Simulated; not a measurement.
# In5Sc3OsC4, PBE +U: a self-consistent calculation at fixed positions

Program: an electronic-structure code (development build), plane waves with its own PAW datasets. The cell is a stack of two films. It was generated, and needn't be a real material.

## Input

Lengths are in Å, energies in eV and positions fractional. Keys for the starting density, mixing and convergence are left out.

```yaml
crystal:
  lattice:
    - [3.566204, -0.010926, 0.038759]
    - [-0.707164, -3.965874, -0.048119]
    - [0.244145, 0.227192, 22.873929]
  atoms:
    - { symbol: In, position: [0.276986, 0.566336, 0.071298] }
    - { symbol: In, position: [0.812536, 0.018699, 0.219859] }
    - { symbol: In, position: [0.347405, 0.484112, 0.363199] }
    - { symbol: In, position: [0.877975, 0.9607, 0.509433] }
    - { symbol: In, position: [0.425244, 0.419061, 0.656425] }
    - { symbol: Sc, position: [0.620642, 0.348402, 0.954189] }
    - { symbol: Sc, position: [0.629542, 0.844695, 0.854838] }
    - { symbol: Sc, position: [0.12222, 0.344465, 0.794311] }
    - { symbol: Os, position: [0.126653, 0.845345, 0.952891] }
    - { symbol: C, position: [0.643426, 0.008805, 0.762101] }
    - { symbol: C, position: [0.627225, 0.680671, 0.763297] }
    - { symbol: C, position: [0.129972, 0.18219, 0.88712] }
    - { symbol: C, position: [0.136245, 0.504186, 0.889595] }
kpoints:
  mp_grid: { grid: [5, 5, 1], shift: [0.0, 0.5, 0.5] }
magnetization:
  spin_polarized: false
scf:
  occupations: { method: fermi_dirac }
  lower_state_search: "off"
hamiltonian:
  pseudopotentials: { kind: paw }
  xc: pbe
  hubbard:
    projectors: all-electron-ortho-atomic
    sites: [{ species: Os, l: d, u_eff: 2.85 }]
basis:
  ecutwfc: 420
```

## Result

- Free energy: -46777.2433 eV per cell, -3598.2495 eV per atom (its zero depends on the PAW datasets)
- Energy extrapolated to zero smearing: -46777.1091 eV per cell
- Valence electrons: 130
- k-points at the start of the run: 13
- Spin: not polarised

Electrons near each atom are the smooth valence density's integral over a sphere (radii in Å: In 1.40, Sc 1.40, Os 1.40, C 1.06). The spheres may overlap, only waves up to 11 Å⁻¹ are summed, and the values aren't ionic charges.

| Atom | Electrons |
|---|---|
| In 1 | 11.28 |
| In 2 | 11.21 |
| In 3 | 11.21 |
| In 4 | 11.21 |
| In 5 | 11.24 |
| Sc 6 | 10.09 |
| Sc 7 | 10.22 |
| Sc 8 | 10.06 |
| Os 9 | 15.38 |
| C 10 | 4.22 |
| C 11 | 4.25 |
| C 12 | 4.57 |
| C 13 | 4.61 |

Eigenvalues of the Hubbard occupation matrices (for one spin):

- Os 9 5d: 0.54 0.70 0.72 0.78 0.84

Long-wave Fourier components of the smooth valence density, as its integral over the cell times exp(-iG·r), in electrons:

| h k l | d, Å | Re | Im |
|---|---|---|---|
| 0 0 1 | 22.866 | 27.6 | 23.3 |
| 0 0 2 | 11.433 | 5.63 | 23.9 |
| 0 0 3 | 7.622 | -0.09 | 11.7 |
| 0 0 4 | 5.717 | 2.93 | 7.16 |
| 0 0 5 | 4.573 | 0.16 | 6.13 |
| 0 1 0 | 3.967 | -5.63 | 2.64 |
| 0 1 -1 | 3.922 | -4.91 | 11.5 |
| 0 1 1 | 3.896 | 0.63 | 3.47 |
| 0 0 6 | 3.811 | 3.37 | -1.74 |
| 0 1 -2 | 3.772 | 4.64 | 8.56 |
| 0 1 2 | 3.725 | -1.28 | 12.8 |
| 0 1 -3 | 3.549 | -28.0 | -26.4 |
| 1 0 0 | 3.512 | -2.15 | -7.74 |
| 0 1 3 | 3.490 | -28.3 | 17.8 |

This state isn't known to be the ground state.
